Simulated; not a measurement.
# Cl2Ba2H2, a composed functional: a self-consistent calculation at fixed positions

Program: an electronic-structure code (development build), plane waves with its own PAW datasets. The cell is a slab in vacuum. It was generated, and needn't be a real material.

## Input

Lengths are in Å, energies in eV and positions fractional. Keys for the starting density, mixing and convergence are left out.

```yaml
crystal:
  lattice:
    - [8.458386, 0.0, 0.0]
    - [0.060973, -4.382932, 0.0]
    - [0.0, 0.0, 14.830488]
  atoms:
    - { symbol: Cl, position: [0.42338, 0.274455, 0.234073] }
    - { symbol: Cl, position: [0.325531, 0.739576, 0.032085] }
    - { symbol: Ba, position: [0.083945, 0.273343, 0.114585] }
    - { symbol: Ba, position: [0.656855, 0.729148, 0.133872] }
    - { symbol: H, position: [0.795411, 0.227886, 0.200038] }
    - { symbol: H, position: [0.944875, 0.779645, 0.063062] }
kpoints:
  mp_grid: { grid: [2, 4, 1], shift: [0.5, 0.0, 0.0] }
magnetization:
  spin_polarized: false
scf:
  occupations: { method: fermi_dirac }
  lower_state_search: "off"
hamiltonian:
  pseudopotentials: { kind: paw }
  xc: { exchange: rpw86, correlation: pbe }
basis:
  ecutwfc: 420
```

## Result

- Free energy: -14241.1275 eV per cell, -2373.5213 eV per atom (its zero depends on the PAW datasets)
- Energy extrapolated to zero smearing: -14241.1275 eV per cell
- Valence electrons: 36
- k-points at the start of the run: 4
- Spin: not polarised

Electrons near each atom are the smooth valence density's integral over a sphere (radii in Å: Cl 1.28, Ba 1.40, H 0.66). The spheres may overlap, only waves up to 11 Å⁻¹ are summed, and the values aren't ionic charges.

| Atom | Electrons |
|---|---|
| Cl 1 | 6.17 |
| Cl 2 | 6.19 |
| Ba 3 | 7.29 |
| Ba 4 | 7.29 |
| H 5 | 0.63 |
| H 6 | 0.65 |

Long-wave Fourier components of the smooth valence density, as the integral over the cell of the density times exp(-iG·r), in electrons:

| h k l | d, Å | Re | Im |
|---|---|---|---|
| 0 0 1 | 14.831 | 21.9 | -22.8 |
| 1 0 0 | 8.458 | -5.07 | -4.89 |
| 0 0 2 | 7.415 | -0.38 | -20.9 |
| 1 0 1 | 7.347 | -0.81 | 0.49 |
| 1 0 -1 | 7.347 | 0.50 | -8.34 |
| 1 0 2 | 5.576 | 4.99 | -4.88 |
| 1 0 -2 | 5.576 | 3.84 | -2.96 |
| 0 0 3 | 4.944 | -6.27 | -7.21 |
| 0 1 0 | 4.383 | -2.35 | 0.08 |
| 1 0 3 | 4.268 | -0.81 | -12.1 |
| 1 0 -3 | 4.268 | -0.39 | 0.02 |
| 2 0 0 | 4.229 | 0.42 | 0.12 |
| 0 1 1 | 4.203 | -5.42 | 6.42 |
| 0 1 -1 | 4.203 | 2.94 | 3.06 |

This state isn't known to be the ground state.
